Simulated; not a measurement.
# Ge8Er4Ir4, PBE: a self-consistent calculation at fixed positions

Program: an electronic-structure code (development build), plane waves with its own PAW datasets. The cell is strained, with displaced atoms. It was generated, and needn't be a real material.

## Input

Lengths are in Å, energies in eV and positions fractional. Keys for the starting density, mixing and convergence are left out.

```yaml
crystal:
  lattice:
    - [0.001086, -0.096327, 8.801746]
    - [4.211562, 0.022345, 0.000516]
    - [2.147303, 7.953326, -4.486759]
  atoms:
    - { symbol: Ge, position: [0.57909, 0.414496, 0.168545] }
    - { symbol: Ge, position: [0.413976, 0.589254, 0.822826] }
    - { symbol: Er, position: [0.719577, 0.794578, 0.434178] }
    - { symbol: Er, position: [0.285446, 0.214122, 0.567044] }
    - { symbol: Ge, position: [0.640965, 0.206095, 0.58361] }
    - { symbol: Ge, position: [0.049093, 0.786984, 0.411162] }
    - { symbol: Ge, position: [0.356824, 0.800397, 0.412391] }
    - { symbol: Ge, position: [0.945513, 0.202701, 0.583409] }
    - { symbol: Ir, position: [0.393414, 0.353566, 0.286554] }
    - { symbol: Ir, position: [0.102569, 0.652227, 0.712151] }
    - { symbol: Ir, position: [0.611447, 0.637975, 0.713868] }
    - { symbol: Ir, position: [0.898765, 0.356529, 0.288603] }
    - { symbol: Ge, position: [0.073506, 0.432135, 0.143691] }
    - { symbol: Ge, position: [0.932832, 0.574742, 0.862299] }
    - { symbol: Er, position: [0.268268, 0.998646, 0.998534] }
    - { symbol: Er, position: [0.735821, 0.997414, 0.001817] }
kpoints:
  mp_grid: { grid: [3, 5, 3], shift: [0.5, 0.0, 0.5] }
magnetization:
  spin_polarized: false
scf:
  occupations: { method: fermi_dirac }
  lower_state_search: "off"
hamiltonian:
  pseudopotentials: { kind: paw }
  xc: pbe
basis:
  ecutwfc: 420
```

## Result

- Free energy: -130455.5060 eV per cell, -8153.4691 eV per atom (its zero depends on the PAW datasets)
- Energy extrapolated to zero smearing: -130454.3807 eV per cell
- Valence electrons: 268
- k-points at the start of the run: 23
- Spin: not polarised

Electrons near each atom are the smooth valence density's integral over a sphere (radii in Å: Ge 1.40, Er 1.40, Ir 1.40). The spheres may overlap, only waves up to 11 Å⁻¹ are summed, and the values aren't ionic charges.

| Atom | Electrons |
|---|---|
| Ge 1 | 13.31 |
| Ge 2 | 13.32 |
| Er 3 | 20.24 |
| Er 4 | 20.21 |
| Ge 5 | 13.36 |
| Ge 6 | 13.41 |
| Ge 7 | 13.33 |
| Ge 8 | 13.41 |
| Ir 9 | 16.32 |
| Ir 10 | 16.31 |
| Ir 11 | 16.30 |
| Ir 12 | 16.33 |
| Ge 13 | 13.30 |
| Ge 14 | 13.29 |
| Er 15 | 19.94 |
| Er 16 | 19.92 |

Long-wave Fourier components of the smooth valence density, as its integral over the cell times exp(-iG·r), in electrons:

| h k l | d, Å | Re | Im |
|---|---|---|---|
| 0 0 1 | 7.892 | -27.2 | -0.52 |
| 1 0 -1 | 7.759 | -3.29 | -0.20 |
| 1 0 0 | 7.616 | -2.37 | -0.20 |
| 1 0 -2 | 4.560 | 4.65 | 0.11 |
| 1 0 1 | 4.473 | 3.23 | -1.12 |
| 2 0 -1 | 4.400 | -21.4 | 0.54 |
| 0 1 1 | 4.080 | -20.0 | 1.09 |
| 0 1 0 | 4.058 | -15.1 | 0.90 |
| 0 0 2 | 3.946 | 16.3 | 0.01 |
| 2 0 -2 | 3.879 | -16.2 | 1.00 |
| 2 0 0 | 3.808 | -13.7 | 2.06 |
| 1 1 0 | 3.799 | -12.6 | 2.99 |
| 1 -1 -1 | 3.798 | -12.9 | -0.95 |
| 1 -1 -2 | 3.448 | 0.77 | 2.37 |

This state isn't known to be the ground state.
